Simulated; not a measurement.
# Ca4Bi8, PBE: a self-consistent calculation at fixed positions

Program: an electronic-structure code (development build), plane waves with its own PAW datasets. The cell is a slab in vacuum. It was generated, and needn't be a real material.

## Input

Lengths are in Å, energies in eV and positions fractional. Keys for the starting density, mixing and convergence are left out.

```yaml
crystal:
  lattice:
    - [9.006255, 0.0, 0.0]
    - [1.234507, -4.590936, 0.0]
    - [0.0, 0.0, 24.57172866]
  atoms:
    - { symbol: Ca, position: [0.827938, 0.196346, 0.35298353] }
    - { symbol: Ca, position: [0.758204, 0.188477, 0.54996124] }
    - { symbol: Ca, position: [0.165808, 0.939763, 0.46658078] }
    - { symbol: Ca, position: [0.187888, 0.881149, 0.65407399] }
    - { symbol: Bi, position: [0.117851, 0.384851, 0.34856321] }
    - { symbol: Bi, position: [0.111153, 0.395269, 0.5401526] }
    - { symbol: Bi, position: [0.861339, 0.516989, 0.44484154] }
    - { symbol: Bi, position: [0.832405, 0.658206, 0.64711643] }
    - { symbol: Bi, position: [0.521817, 0.758314, 0.34592601] }
    - { symbol: Bi, position: [0.470728, 0.738223, 0.5434197] }
    - { symbol: Bi, position: [0.523822, 0.167171, 0.46130345] }
    - { symbol: Bi, position: [0.482676, 0.295478, 0.64857542] }
kpoints:
  mp_grid: { grid: [2, 4, 1], shift: [0.5, 0.0, 0.0] }
magnetization:
  spin_polarized: false
scf:
  occupations: { method: fermi_dirac }
  lower_state_search: "off"
hamiltonian:
  pseudopotentials: { kind: paw }
  xc: pbe
efield:
  axis: 3
  dipole_correction: true
basis:
  ecutwfc: 420
```

## Result

- Free energy: -106440.3293 eV per cell, -8870.0274 eV per atom (its zero depends on the PAW datasets)
- Energy extrapolated to zero smearing: -106440.1330 eV per cell
- Valence electrons: 160
- k-points at the start of the run: 4
- Spin: not polarised

Electrons near each atom are the smooth valence density's integral over a sphere (radii in Å: Ca 1.40, Bi 1.40). The spheres may overlap, only waves up to 11 Å⁻¹ are summed, and the values aren't ionic charges.

| Atom | Electrons |
|---|---|
| Ca 1 | 8.48 |
| Ca 2 | 8.44 |
| Ca 3 | 8.48 |
| Ca 4 | 8.28 |
| Bi 5 | 12.78 |
| Bi 6 | 12.88 |
| Bi 7 | 12.89 |
| Bi 8 | 12.73 |
| Bi 9 | 12.70 |
| Bi 10 | 12.84 |
| Bi 11 | 12.81 |
| Bi 12 | 12.76 |

Long-wave Fourier components of the smooth valence density, as its integral over the cell times exp(-iG·r), in electrons:

| h k l | d, Å | Re | Im |
|---|---|---|---|
| 0 0 1 | 24.572 | -122 | -0.21 |
| 0 0 2 | 12.286 | 41.0 | -0.51 |
| 1 0 0 | 8.697 | -5.31 | 5.17 |
| 1 0 1 | 8.199 | 5.24 | -8.58 |
| 1 0 -1 | 8.199 | 2.81 | 0.83 |
| 0 0 3 | 8.191 | 20.1 | 1.74 |
| 1 0 2 | 7.099 | -4.49 | 7.24 |
| 1 0 -2 | 7.099 | 1.39 | -6.40 |
| 0 0 4 | 6.143 | -23.9 | -2.15 |
| 1 0 3 | 5.963 | 5.40 | -1.53 |
| 1 0 -3 | 5.963 | -4.52 | 9.40 |
| 1 0 4 | 5.018 | -8.06 | -5.48 |
| 1 0 -4 | 5.018 | 4.76 | -9.39 |
| 0 0 5 | 4.914 | -12.2 | 1.20 |

This state isn't known to be the ground state.
